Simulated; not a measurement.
# Pb2P2Re2, PBE: a self-consistent calculation at fixed positions

Program: an electronic-structure code (development build), plane waves with its own PAW datasets. The cell is a known structure type with other elements put in, then strained and with its atoms displaced. It was generated, and needn't be a real material.

## Input

Lengths are in Å, energies in eV and positions fractional. Keys for the starting density, mixing and convergence are left out.

```yaml
crystal:
  lattice:
    - [4.084151, 0.00973, 0.059188]
    - [0.00973, 4.00456, -0.085449]
    - [0.106455, -0.153688, 7.456814]
  atoms:
    - { symbol: Pb, position: [0.059031, 0.477971, 0.654042] }
    - { symbol: Pb, position: [0.477226, 0.946993, 0.347996] }
    - { symbol: P, position: [0.959977, 0.456393, 0.221819] }
    - { symbol: P, position: [0.451998, 0.05832, 0.825999] }
    - { symbol: Re, position: [0.999656, 0.981005, 0.030462] }
    - { symbol: Re, position: [0.523117, 0.509731, 0.016707] }
kpoints:
  mp_grid: { grid: [5, 5, 3], shift: [0.5, 0.5, 0.0] }
magnetization:
  spin_polarized: false
scf:
  occupations: { method: fermi_dirac }
  lower_state_search: "off"
hamiltonian:
  pseudopotentials: { kind: paw }
  xc: pbe
basis:
  ecutwfc: 420
```

## Result

- Free energy: -47058.5858 eV per cell, -7843.0976 eV per atom (its zero depends on the PAW datasets)
- Energy extrapolated to zero smearing: -47058.4976 eV per cell
- Valence electrons: 68
- k-points at the start of the run: 38
- Spin: not polarised

Electrons near each atom are the smooth valence density's integral over a sphere (radii in Å: Pb 1.40, P 1.39, Re 1.40). The spheres may overlap, only waves up to 11 Å⁻¹ are summed, and the values aren't ionic charges.

| Atom | Electrons |
|---|---|
| Pb 1 | 11.95 |
| Pb 2 | 12.02 |
| P 3 | 4.94 |
| P 4 | 4.95 |
| Re 5 | 13.82 |
| Re 6 | 13.84 |

Long-wave Fourier components of the smooth valence density, as its integral over the cell times exp(-iG·r), in electrons:

| h k l | d, Å | Re | Im |
|---|---|---|---|
| 0 0 1 | 7.449 | 15.2 | -4.30 |
| 1 0 0 | 4.083 | -0.43 | -3.43 |
| 0 1 0 | 4.002 | -0.54 | 1.91 |
| 0 0 2 | 3.725 | 8.97 | -4.54 |
| 1 0 1 | 3.625 | 2.73 | 12.4 |
| 0 1 -1 | 3.589 | -3.18 | 10.6 |
| 1 0 -1 | 3.538 | -3.20 | -4.82 |
| 0 1 1 | 3.465 | 4.18 | -9.97 |
| 1 1 0 | 2.866 | -0.82 | -3.04 |
| 1 -1 0 | 2.850 | -0.45 | 2.18 |
| 1 0 2 | 2.792 | -1.54 | -13.2 |
| 0 1 -2 | 2.785 | 2.65 | -11.3 |
| 1 0 -2 | 2.713 | -0.18 | 16.9 |
| 1 -1 1 | 2.707 | 19.7 | -5.64 |

This state isn't known to be the ground state.
